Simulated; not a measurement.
# Cs2Au2Te2, r2SCAN: a self-consistent calculation at fixed positions

Program: an electronic-structure code (development build), plane waves with its own PAW datasets. The cell is disordered. It was generated, and needn't be a real material.

## Input

Lengths are in Å, energies in eV and positions fractional. Keys for the starting density, mixing and convergence are left out.

```yaml
crystal:
  lattice:
    - [6.727545, 0.595617, 1.342495]
    - [1.278547, 6.147354, 0.364327]
    - [0.091271, -0.529648, 5.857241]
  atoms:
    - { symbol: Cs, position: [0.701196, 0.181112, 0.031407] }
    - { symbol: Cs, position: [0.329381, 0.813932, 0.936977] }
    - { symbol: Au, position: [0.802847, 0.851788, 0.500327] }
    - { symbol: Au, position: [0.912871, 0.3318, 0.483115] }
    - { symbol: Te, position: [0.916404, 0.601946, 0.050437] }
    - { symbol: Te, position: [0.286497, 0.436785, 0.511064] }
kpoints:
  mp_grid: { grid: [3, 3, 3], shift: [0.0, 0.0, 0.0] }
magnetization:
  spin_polarized: false
scf:
  occupations: { method: fermi_dirac }
  lower_state_search: "off"
hamiltonian:
  pseudopotentials: { kind: paw }
  xc: r2scan
basis:
  ecutwfc: 500
```

## Result

- Free energy: -51689.3364 eV per cell, -8614.8894 eV per atom (its zero depends on the PAW datasets)
- Energy extrapolated to zero smearing: -51689.2807 eV per cell
- Valence electrons: 88
- k-points at the start of the run: 14
- Spin: not polarised

Electrons near each atom are the smooth valence density's integral over a sphere (radii in Å: Cs 1.40, Au 1.40, Te 1.40). The spheres may overlap, only waves up to 11 Å⁻¹ are summed, and the values aren't ionic charges.

| Atom | Electrons |
|---|---|
| Cs 1 | 6.73 |
| Cs 2 | 6.69 |
| Au 3 | 17.68 |
| Au 4 | 17.66 |
| Te 5 | 14.04 |
| Te 6 | 14.00 |

Long-wave Fourier components of the smooth valence density, as the integral over the cell of the density times exp(-iG·r), in electrons:

| h k l | d, Å | Re | Im |
|---|---|---|---|
| 1 0 0 | 6.420 | 23.7 | 18.8 |
| 0 1 0 | 5.985 | -16.7 | 1.83 |
| 0 0 1 | 5.737 | -21.6 | -3.84 |
| 1 1 0 | 5.253 | -15.7 | 11.2 |
| 1 0 1 | 4.837 | -2.42 | -9.40 |
| 0 1 -1 | 4.347 | 5.63 | 8.97 |
| 1 1 1 | 4.079 | 4.85 | -4.24 |
| 0 1 1 | 3.962 | 2.35 | 15.0 |
| 1 0 -1 | 3.876 | -13.5 | 1.54 |
| 1 -1 0 | 3.832 | -5.45 | 10.9 |
| 1 1 -1 | 3.697 | 4.12 | -11.2 |
| 1 -1 1 | 3.509 | -21.7 | -25.2 |
| 2 1 0 | 3.278 | -10.7 | -17.4 |
| 2 0 0 | 3.210 | -12.8 | 32.5 |

This state isn't known to be the ground state.
